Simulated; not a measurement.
# Sn2Ta2Co2NdB6, r2SCAN +U: a self-consistent calculation at fixed positions

Program: an electronic-structure code (development build), plane waves with its own PAW datasets. The cell is a stack of two films. It was generated, and needn't be a real material.

## Input

Lengths are in Å, energies in eV and positions fractional. Keys for the starting density, mixing and convergence are left out.

```yaml
crystal:
  lattice:
    - [4.386007, 0.010656, -0.091324]
    - [0.014253, 5.499779, 0.108504]
    - [-0.159187, 0.141396, 7.142733]
  atoms:
    - { symbol: Sn, position: [0.49424, 0.009118, 0.073748] }
    - { symbol: Sn, position: [0.015827, 0.492498, 0.243413] }
    - { symbol: Ta, position: [0.505497, 0.501276, 0.090756] }
    - { symbol: Ta, position: [0.996207, 0.008863, 0.252081] }
    - { symbol: Co, position: [0.492747, 0.763472, 0.418925] }
    - { symbol: Co, position: [0.504802, 0.258767, 0.418943] }
    - { symbol: Nd, position: [0.234597, 0.259845, 0.71946] }
    - { symbol: B, position: [0.466012, 0.737367, 0.720983] }
    - { symbol: B, position: [0.030385, 0.762021, 0.72859] }
    - { symbol: B, position: [0.737667, 0.622265, 0.822711] }
    - { symbol: B, position: [0.737333, 0.889984, 0.593054] }
    - { symbol: B, position: [0.727477, 0.600627, 0.594232] }
    - { symbol: B, position: [0.735045, 0.908543, 0.846315] }
kpoints:
  mp_grid: { grid: [4, 4, 3], shift: [0.0, 0.0, 0.5] }
magnetization:
  spin_polarized: false
scf:
  occupations: { method: fermi_dirac, width: 0.03 }
hamiltonian:
  pseudopotentials: { kind: paw }
  xc: r2scan
  hubbard:
    projectors: all-electron-ortho-atomic
    sites:
      - { species: Co, l: d, u_eff: 6.85 }
      - { species: Nd, l: f, u_eff: 3.36 }
basis:
  ecutwfc: 500
```

## Result

- Free energy: -50490.4275 eV per cell, -3883.8790 eV per atom (its zero depends on the PAW datasets)
- Energy extrapolated to zero smearing: -50490.4182 eV per cell
- Valence electrons: 120
- k-points at the start of the run: 26
- Spin: not polarised

Electrons near each atom are the smooth valence density's integral over a sphere (radii in Å: Sn 1.40, Ta 1.40, Co 1.39, Nd 1.40, B 1.15). The spheres may overlap, only waves up to 11 Å⁻¹ are summed, and the values aren't ionic charges.

| Atom | Electrons |
|---|---|
| Sn 1 | 13.04 |
| Sn 2 | 12.86 |
| Ta 3 | 11.60 |
| Ta 4 | 11.32 |
| Co 5 | 17.57 |
| Co 6 | 16.78 |
| Nd 7 | 11.67 |
| B 8 | 3.80 |
| B 9 | 3.38 |
| B 10 | 4.07 |
| B 11 | 3.82 |
| B 12 | 3.87 |
| B 13 | 3.54 |

Eigenvalues of the Hubbard occupation matrices (for one spin):

- Co 5 3d: 0.36 0.86 0.90 0.91 0.95
- Co 6 3d: 0.21 0.89 0.92 0.95 0.96
- Nd 7 4f: 0.00 0.01 0.01 0.01 0.01 0.72 0.96

Long-wave Fourier components of the smooth valence density, as its integral over the cell times exp(-iG·r), in electrons:

| h k l | d, Å | Re | Im |
|---|---|---|---|
| 0 0 1 | 7.134 | -11.7 | -26.9 |
| 0 1 0 | 5.497 | -0.14 | -1.88 |
| 0 1 1 | 4.440 | 1.31 | 0.61 |
| 1 0 0 | 4.383 | -29.3 | -2.88 |
| 0 1 -1 | 4.273 | 1.05 | -1.11 |
| 1 0 -1 | 3.808 | 6.42 | -4.16 |
| 1 0 1 | 3.664 | 12.0 | 5.48 |
| 0 0 2 | 3.567 | -4.99 | 3.84 |
| 1 1 0 | 3.437 | -13.3 | -0.61 |
| 1 -1 0 | 3.416 | 7.06 | 2.37 |
| 1 -1 -1 | 3.154 | -2.98 | -12.3 |
| 1 1 -1 | 3.108 | -1.70 | 7.69 |
| 1 1 1 | 3.086 | -0.54 | -6.60 |
| 0 1 2 | 3.048 | 2.80 | 4.76 |

This state isn't known to be the ground state.
